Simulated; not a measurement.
# F9Mn3Cs3, r2SCAN: a self-consistent calculation at fixed positions

Program: an electronic-structure code (development build), plane waves with its own PAW datasets. The cell is a known structure type with other elements put in, then strained and with its atoms displaced. It was generated, and needn't be a real material.

## Input

Lengths are in Å, energies in eV and positions fractional. Keys for the starting density, mixing and convergence are left out.

```yaml
crystal:
  lattice:
    - [3.389807, 5.543913, 0.08741]
    - [-3.195294, 5.431611, -0.023599]
    - [0.074647, -3.612216, 8.094234]
  atoms:
    - { symbol: F, position: [0.040123, 0.969445, 0.499946] }
    - { symbol: F, position: [0.498452, 0.012642, 0.502301] }
    - { symbol: F, position: [0.007268, 0.506752, 0.500571] }
    - { symbol: F, position: [0.224471, 0.204517, 0.165789] }
    - { symbol: F, position: [0.746836, 0.197901, 0.18467] }
    - { symbol: F, position: [0.21498, 0.708939, 0.158807] }
    - { symbol: Mn, position: [0.110442, 0.103029, 0.334165] }
    - { symbol: Mn, position: [0.012813, 0.00738, 0.006544] }
    - { symbol: Cs, position: [0.721379, 0.758262, 0.143419] }
    - { symbol: F, position: [0.774898, 0.7861, 0.835222] }
    - { symbol: F, position: [0.254388, 0.795, 0.844017] }
    - { symbol: F, position: [0.798805, 0.244658, 0.822921] }
    - { symbol: Cs, position: [0.472286, 0.509524, 0.508036] }
    - { symbol: Mn, position: [0.857083, 0.90111, 0.639561] }
    - { symbol: Cs, position: [0.279767, 0.261652, 0.828261] }
kpoints:
  mp_grid: { grid: [3, 4, 3], shift: [0.0, 0.0, 0.0] }
magnetization:
  spin_polarized: false
scf:
  occupations: { method: fermi_dirac }
  lower_state_search: "off"
hamiltonian:
  pseudopotentials: { kind: paw }
  xc: r2scan
basis:
  ecutwfc: 500
```

## Result

- Free energy: -36061.5368 eV per cell, -2404.1025 eV per atom (its zero depends on the PAW datasets)
- Energy extrapolated to zero smearing: -36061.3361 eV per cell
- Valence electrons: 135
- k-points at the start of the run: 19
- Spin: not polarised

Electrons near each atom are the smooth valence density's integral over a sphere (radii in Å: F 0.96, Mn 1.40, Cs 1.40). The spheres may overlap, only waves up to 11 Å⁻¹ are summed, and the values aren't ionic charges.

| Atom | Electrons |
|---|---|
| F 1 | 6.69 |
| F 2 | 6.68 |
| F 3 | 6.67 |
| F 4 | 6.67 |
| F 5 | 6.67 |
| F 6 | 6.65 |
| Mn 7 | 13.81 |
| Mn 8 | 13.93 |
| Cs 9 | 6.69 |
| F 10 | 6.66 |
| F 11 | 6.67 |
| F 12 | 6.67 |
| Cs 13 | 6.68 |
| Mn 14 | 13.82 |
| Cs 15 | 6.68 |

Long-wave Fourier components of the smooth valence density, as its integral over the cell times exp(-iG·r), in electrons:

| h k l | d, Å | Re | Im |
|---|---|---|---|
| 0 0 1 | 8.112 | -1.57 | -0.90 |
| 1 0 0 | 5.622 | 34.3 | -2.44 |
| 0 1 0 | 5.392 | 39.7 | 0.57 |
| 1 1 -1 | 5.339 | 30.2 | -1.46 |
| 1 0 -1 | 5.116 | 19.2 | 1.76 |
| 0 1 -1 | 5.101 | 16.4 | 1.07 |
| 1 1 0 | 5.021 | 16.5 | 1.86 |
| 1 0 1 | 4.246 | -13.1 | -3.95 |
| 0 1 1 | 4.057 | -11.5 | -1.37 |
| 0 0 2 | 4.056 | 4.40 | -3.20 |
| 1 1 -2 | 4.052 | -17.1 | -0.04 |
| 0 1 -2 | 3.704 | -6.37 | 8.12 |
| 1 1 1 | 3.660 | -4.40 | -5.98 |
| 1 0 -2 | 3.647 | -6.32 | -3.51 |

This state isn't known to be the ground state.
